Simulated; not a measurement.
# O2Pa, PBE: a self-consistent calculation at fixed positions

Program: an electronic-structure code (development build), plane waves with its own PAW datasets. The cell is a crystal's, with a point defect. It was generated, and needn't be a real material.

## Input

Lengths are in Å, energies in eV and positions fractional. Keys for the starting density, mixing and convergence are left out.

```yaml
crystal:
  lattice:
    - [-0.062778, 2.829116, 2.860565]
    - [2.888971, -0.028506, 2.826292]
    - [2.846355, 2.752229, 0.014109]
  atoms:
    - { symbol: O, position: [0.006685, 0.951993, 0.012218] }
    - { symbol: Pa, position: [0.249527, 0.312057, 0.209427] }
    - { symbol: O, position: [0.746503, 0.765522, 0.714569] }
kpoints:
  mp_grid: { grid: [5, 6, 6], shift: [0.0, 0.0, 0.0] }
magnetization:
  spin_polarized: false
scf:
  occupations: { method: fermi_dirac }
  lower_state_search: "off"
hamiltonian:
  pseudopotentials: { kind: paw }
  xc: pbe
basis:
  ecutwfc: 420
```

## Result

- Free energy: -14784.9751 eV per cell, -4928.3250 eV per atom (its zero depends on the PAW datasets)
- Energy extrapolated to zero smearing: -14784.8994 eV per cell
- Valence electrons: 25
- k-points at the start of the run: 92
- Spin: not polarised

Electrons near each atom are the smooth valence density's integral over a sphere (radii in Å: O 0.95, Pa 1.40). The spheres may overlap, only waves up to 11 Å⁻¹ are summed, and the values aren't ionic charges.

| Atom | Electrons |
|---|---|
| O 1 | 5.69 |
| Pa 2 | 9.58 |
| O 3 | 5.49 |

Long-wave Fourier components of the smooth valence density, as the integral over the cell of the density times exp(-iG·r), in electrons:

| h k l | d, Å | Re | Im |
|---|---|---|---|
| 1 0 0 | 3.353 | 4.70 | -1.01 |
| 0 1 0 | 3.299 | 2.90 | 1.16 |
| 1 1 1 | 3.257 | 6.07 | 1.51 |
| 0 0 1 | 3.234 | 5.01 | -0.90 |
| 0 1 1 | 2.897 | -4.46 | 1.05 |
| 1 1 0 | 2.836 | -4.05 | 3.04 |
| 1 0 1 | 2.803 | -3.92 | -2.60 |
| 1 -1 0 | 2.053 | 7.72 | 0.01 |
| 1 0 -1 | 2.033 | 7.86 | -0.96 |
| 1 2 1 | 2.020 | 7.23 | 0.71 |
| 2 1 1 | 2.011 | 7.71 | 0.71 |
| 1 1 2 | 1.979 | 7.34 | 1.58 |
| 0 1 -1 | 1.977 | 6.81 | -0.78 |
| 1 -1 -1 | 1.763 | 2.01 | -2.08 |

This state isn't known to be the ground state.
